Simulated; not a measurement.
# Np, a composed functional: a self-consistent calculation at fixed positions

Program: an electronic-structure code (development build), plane waves with its own PAW datasets. The cell is a known structure type with other elements put in, at an estimated volume. It was generated, and needn't be a real material.

## Input

Lengths are in Å, energies in eV and positions fractional. Keys for the starting density, mixing and convergence are left out.

```yaml
crystal:
  lattice:
    - [-1.873674, 1.873674, 1.873674]
    - [1.873674, -1.873674, 1.873674]
    - [1.873674, 1.873674, -1.873674]
  atoms:
    - { symbol: Np, position: [0.0, 0.0, 0.0] }
kpoints:
  mp_grid: { grid: [7, 7, 7], shift: [0.5, 0.5, 0.5] }
magnetization:
  spin_polarized: false
scf:
  occupations: { method: fermi_dirac }
  lower_state_search: standard
hamiltonian:
  pseudopotentials: { kind: paw }
  xc: { exchange: r2scan, correlation: pbesol }
basis:
  ecutwfc: 500
```

## Result

- Free energy: -14586.4457 eV per cell, -14586.4457 eV per atom (its zero depends on the PAW datasets)
- Energy extrapolated to zero smearing: -14586.3931 eV per cell
- Valence electrons: 15
- k-points at the start of the run: 20
- Spin: not polarised

Electrons near each atom are the smooth valence density's integral over a sphere (radii in Å: Np 1.40). The spheres may overlap, only waves up to 11 Å⁻¹ are summed, and the values aren't ionic charges.

| Atom | Electrons |
|---|---|
| Np 1 | 12.19 |

Long-wave Fourier components of the smooth valence density, as the integral over the cell of the density times exp(-iG·r), in electrons:

| h k l | d, Å | Re | Im |
|---|---|---|---|
| 1 0 -1 | 2.650 | 5.23 | 0.00 |
| 1 -1 0 | 2.650 | 5.23 | 0.00 |
| 0 0 1 | 2.650 | 5.23 | 0.00 |
| 0 1 0 | 2.650 | 5.23 | 0.00 |
| 0 1 -1 | 2.650 | 5.23 | 0.00 |
| 1 0 0 | 2.650 | 5.23 | 0.00 |
| 1 1 -1 | 1.874 | 2.36 | 0.00 |
| 1 -1 1 | 1.874 | 2.36 | 0.00 |
| 1 -1 -1 | 1.874 | 2.36 | 0.00 |
| 2 0 -1 | 1.530 | 0.97 | 0.00 |
| 2 -1 -1 | 1.530 | 0.97 | 0.00 |
| 0 1 1 | 1.530 | 0.97 | 0.00 |
| 0 1 -2 | 1.530 | 0.97 | 0.00 |
| 0 2 -1 | 1.530 | 0.97 | 0.00 |

This state isn't known to be the ground state.
